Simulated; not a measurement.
# HgPd, r2SCAN: a self-consistent calculation at fixed positions

Program: an electronic-structure code (development build), plane waves with its own PAW datasets. The cell is a known structure type with other elements put in, then strained and with its atoms displaced. It was generated, and needn't be a real material.

## Input

Lengths are in Å, energies in eV and positions fractional. Keys for the starting density, mixing and convergence are left out.

```yaml
crystal:
  lattice:
    - [3.396842, -0.000555, -0.055334]
    - [-0.000555, 3.504258, -0.001337]
    - [-0.055334, -0.001337, 3.412514]
  atoms:
    - { symbol: Hg, position: [0.049294, 0.006418, 0.038277] }
    - { symbol: Pd, position: [0.520675, 0.51138, 0.503349] }
kpoints:
  mp_grid: { grid: [5, 5, 5], shift: [0.5, 0.5, 0.0] }
magnetization:
  spin_polarized: false
scf:
  occupations: { method: fermi_dirac }
  lower_state_search: "off"
hamiltonian:
  pseudopotentials: { kind: paw }
  xc: r2scan
basis:
  ecutwfc: 500
```

## Result

- Free energy: -20813.7231 eV per cell, -10406.8616 eV per atom (its zero depends on the PAW datasets)
- Energy extrapolated to zero smearing: -20813.7060 eV per cell
- Valence electrons: 38
- k-points at the start of the run: 63
- Spin: not polarised

Electrons near each atom are the smooth valence density's integral over a sphere (radii in Å: Hg 1.40, Pd 1.40). The spheres may overlap, only waves up to 11 Å⁻¹ are summed, and the values aren't ionic charges.

| Atom | Electrons |
|---|---|
| Hg 1 | 18.55 |
| Pd 2 | 17.10 |

Long-wave Fourier components of the smooth valence density, as its integral over the cell times exp(-iG·r), in electrons:

| h k l | d, Å | Re | Im |
|---|---|---|---|
| 0 1 0 | 3.504 | 1.02 | 0.37 |
| 0 0 1 | 3.411 | 0.55 | -3.03 |
| 1 0 0 | 3.396 | 0.41 | -2.55 |
| 1 0 -1 | 2.447 | 19.8 | -1.76 |
| 0 1 -1 | 2.445 | 19.7 | 1.54 |
| 0 1 1 | 2.443 | 19.4 | -3.72 |
| 1 -1 0 | 2.439 | 19.4 | -3.27 |
| 1 1 0 | 2.438 | 19.0 | -5.41 |
| 1 0 1 | 2.368 | 17.6 | -6.54 |
| 1 1 -1 | 2.006 | 0.41 | 0.49 |
| 1 -1 -1 | 2.006 | 0.33 | 0.05 |
| 1 -1 1 | 1.963 | -0.64 | -3.12 |
| 1 1 1 | 1.962 | -0.80 | -2.61 |
| 0 2 0 | 1.752 | 12.0 | -1.35 |

This state isn't known to be the ground state.
